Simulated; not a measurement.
# Fe2N4C2, BLYP: a self-consistent calculation at fixed positions

Program: an electronic-structure code (development build), plane waves with its own PAW datasets. The cell is strained, with displaced atoms. It was generated, and needn't be a real material.

## Input

Lengths are in Å, energies in eV and positions fractional. Keys for the starting density, mixing and convergence are left out.

```yaml
crystal:
  lattice:
    - [1.602006, 2.744844, -0.030536]
    - [-1.554038, 2.71715, -0.000142]
    - [-0.087407, -0.050937, 9.6938]
  atoms:
    - { symbol: Fe, position: [0.994481, 0.005982, 0.491354] }
    - { symbol: Fe, position: [0.99078, 0.975873, 0.008847] }
    - { symbol: "N", position: [0.678815, 0.678054, 0.370214] }
    - { symbol: "N", position: [0.360309, 0.351907, 0.872351] }
    - { symbol: "N", position: [0.667343, 0.662355, 0.117726] }
    - { symbol: "N", position: [0.343473, 0.307328, 0.620207] }
    - { symbol: C, position: [0.681017, 0.695847, 0.248794] }
    - { symbol: C, position: [0.324876, 0.31736, 0.741031] }
kpoints:
  mp_grid: { grid: [6, 7, 2], shift: [0.0, 0.0, 0.0] }
magnetization:
  spin_polarized: false
scf:
  occupations: { method: fermi_dirac }
  lower_state_search: "off"
hamiltonian:
  pseudopotentials: { kind: paw }
  xc: blyp
basis:
  ecutwfc: 420
```

## Result

- Free energy: -11018.3899 eV per cell, -1377.2987 eV per atom (its zero depends on the PAW datasets)
- Energy extrapolated to zero smearing: -11018.2542 eV per cell
- Valence electrons: 60
- k-points at the start of the run: 44
- Spin: not polarised

Electrons near each atom are the smooth valence density's integral over a sphere (radii in Å: Fe 1.40, N 1.02, C 1.06). The spheres may overlap, only waves up to 11 Å⁻¹ are summed, and the values aren't ionic charges.

| Atom | Electrons |
|---|---|
| Fe 1 | 15.56 |
| Fe 2 | 15.63 |
| N 3 | 5.45 |
| N 4 | 5.18 |
| N 5 | 5.28 |
| N 6 | 5.44 |
| C 7 | 5.27 |
| C 8 | 5.24 |

Long-wave Fourier components of the smooth valence density, as the integral over the cell of the density times exp(-iG·r), in electrons:

| h k l | d, Å | Re | Im |
|---|---|---|---|
| 0 0 1 | 9.692 | -0.07 | -1.66 |
| 0 0 2 | 4.846 | 21.6 | -0.40 |
| 0 0 3 | 3.231 | 0.55 | -3.87 |
| 1 0 0 | 2.753 | 13.3 | 1.59 |
| 1 1 0 | 2.731 | 12.7 | 2.76 |
| 0 1 0 | 2.712 | 14.0 | 1.34 |
| 1 0 -1 | 2.663 | -11.0 | 2.48 |
| 1 1 -1 | 2.636 | 10.8 | 2.40 |
| 1 0 1 | 2.633 | 10.2 | -1.16 |
| 1 1 1 | 2.621 | -9.06 | 1.71 |
| 0 1 1 | 2.619 | 10.0 | 1.24 |
| 0 1 -1 | 2.604 | -11.6 | 3.81 |
| 0 0 4 | 2.423 | 11.6 | -1.04 |
| 1 0 -2 | 2.416 | 21.5 | 0.87 |

This state isn't known to be the ground state. Spin polarisation was switched off, and a magnetic state may lie much lower.
